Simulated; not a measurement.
# Sb4Th2, r2SCAN: a self-consistent calculation at fixed positions

Program: an electronic-structure code (development build), plane waves with its own PAW datasets. The cell is strained, with displaced atoms. It was generated, and needn't be a real material.

## Input

Lengths are in Å, energies in eV and positions fractional. Keys for the starting density, mixing and convergence are left out.

```yaml
crystal:
  lattice:
    - [4.428683, 0.006736, 0.005794]
    - [0.006736, 4.37818, 0.017061]
    - [0.012208, 0.035948, 9.255335]
  atoms:
    - { symbol: Sb, position: [0.959828, 0.020656, 0.016439] }
    - { symbol: Sb, position: [0.512703, 0.503406, 0.989497] }
    - { symbol: Th, position: [0.993685, 0.481174, 0.283447] }
    - { symbol: Th, position: [0.555416, 0.979072, 0.725219] }
    - { symbol: Sb, position: [0.972084, 0.486507, 0.669683] }
    - { symbol: Sb, position: [0.468355, 0.021803, 0.370989] }
kpoints:
  mp_grid: { grid: [4, 4, 2], shift: [0.0, 0.0, 0.5] }
magnetization:
  spin_polarized: false
scf:
  occupations: { method: fermi_dirac }
  lower_state_search: "off"
hamiltonian:
  pseudopotentials: { kind: paw }
  xc: r2scan
basis:
  ecutwfc: 500
```

## Result

- Free energy: -52490.1190 eV per cell, -8748.3532 eV per atom (its zero depends on the PAW datasets)
- Energy extrapolated to zero smearing: -52490.0750 eV per cell
- Valence electrons: 84
- k-points at the start of the run: 16
- Spin: not polarised

Electrons near each atom are the smooth valence density's integral over a sphere (radii in Å: Sb 1.40, Th 1.40). The spheres may overlap, only waves up to 11 Å⁻¹ are summed, and the values aren't ionic charges.

| Atom | Electrons |
|---|---|
| Sb 1 | 13.15 |
| Sb 2 | 13.14 |
| Th 3 | 8.46 |
| Th 4 | 8.56 |
| Sb 5 | 13.36 |
| Sb 6 | 13.30 |

Long-wave Fourier components of the smooth valence density, as its integral over the cell times exp(-iG·r), in electrons:

| h k l | d, Å | Re | Im |
|---|---|---|---|
| 0 0 1 | 9.255 | 7.61 | 1.71 |
| 0 0 2 | 4.628 | 2.87 | 1.64 |
| 1 0 0 | 4.429 | 0.08 | 6.12 |
| 0 1 0 | 4.378 | -0.10 | -3.69 |
| 1 0 1 | 3.999 | -3.41 | 7.78 |
| 1 0 -1 | 3.991 | 6.35 | -0.29 |
| 0 1 1 | 3.970 | -3.93 | -7.23 |
| 0 1 -1 | 3.946 | -0.08 | 7.96 |
| 1 0 2 | 3.204 | -0.90 | -16.7 |
| 1 0 -2 | 3.195 | -8.94 | 17.9 |
| 0 1 2 | 3.193 | 4.85 | 10.6 |
| 0 1 -2 | 3.168 | 3.43 | -11.7 |
| 1 1 0 | 3.118 | -7.73 | -2.51 |
| 1 -1 0 | 3.109 | -7.65 | 1.22 |

This state isn't known to be the ground state.
